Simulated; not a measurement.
# Te3SiIn, PBE: a self-consistent calculation at fixed positions

Program: an electronic-structure code (development build), plane waves with its own PAW datasets. The cell is a crystal's, with a point defect. It was generated, and needn't be a real material.

## Input

Lengths are in Å, energies in eV and positions fractional. Keys for the starting density, mixing and convergence are left out.

```yaml
crystal:
  lattice:
    - [3.573759, 6.182462, -0.000815]
    - [-3.571639, 6.181238, 0.008281]
    - [-0.009172, 0.004346, 7.174422]
  atoms:
    - { symbol: Te, position: [0.364755, 0.336818, 0.474091] }
    - { symbol: Si, position: [0.99726, 0.015993, 0.306314] }
    - { symbol: Te, position: [0.985015, 0.669603, 0.214732] }
    - { symbol: In, position: [0.319794, 0.989054, 0.231105] }
    - { symbol: Te, position: [0.625338, 0.327934, 0.235351] }
kpoints:
  mp_grid: { grid: [3, 3, 3], shift: [0.5, 0.0, 0.0] }
magnetization:
  spin_polarized: false
scf:
  occupations: { method: fermi_dirac }
  lower_state_search: "off"
hamiltonian:
  pseudopotentials: { kind: paw }
  xc: pbe
basis:
  ecutwfc: 420
```

## Result

- Free energy: -27170.2245 eV per cell, -5434.0449 eV per atom (its zero depends on the PAW datasets)
- Energy extrapolated to zero smearing: -27170.1639 eV per cell
- Valence electrons: 65
- k-points at the start of the run: 14
- Spin: not polarised

Electrons near each atom are the smooth valence density's integral over a sphere (radii in Å: Te 1.40, Si 1.40, In 1.40). The spheres may overlap, only waves up to 11 Å⁻¹ are summed, and the values aren't ionic charges.

| Atom | Electrons |
|---|---|
| Te 1 | 14.10 |
| Si 2 | 3.34 |
| Te 3 | 13.98 |
| In 4 | 11.47 |
| Te 5 | 14.21 |

Long-wave Fourier components of the smooth valence density, as the integral over the cell of the density times exp(-iG·r), in electrons:

| h k l | d, Å | Re | Im |
|---|---|---|---|
| 0 0 1 | 7.174 | -9.36 | -45.0 |
| 1 0 0 | 6.187 | -6.87 | -9.23 |
| 0 1 0 | 6.186 | -6.30 | -11.3 |
| 1 1 0 | 6.182 | 0.20 | 18.0 |
| 0 1 1 | 4.691 | 3.35 | 12.7 |
| 1 0 -1 | 4.689 | 9.16 | 9.15 |
| 1 1 1 | 4.686 | 8.13 | -13.0 |
| 1 0 1 | 4.682 | 8.15 | 9.19 |
| 1 1 -1 | 4.680 | -4.09 | -7.14 |
| 0 1 -1 | 4.678 | 6.46 | 11.4 |
| 0 0 2 | 3.587 | -19.7 | -4.07 |
| 1 -1 0 | 3.573 | 0.57 | -29.5 |
| 2 1 0 | 3.571 | -10.7 | 15.0 |
| 1 2 0 | 3.570 | 2.43 | -31.2 |

This state isn't known to be the ground state.
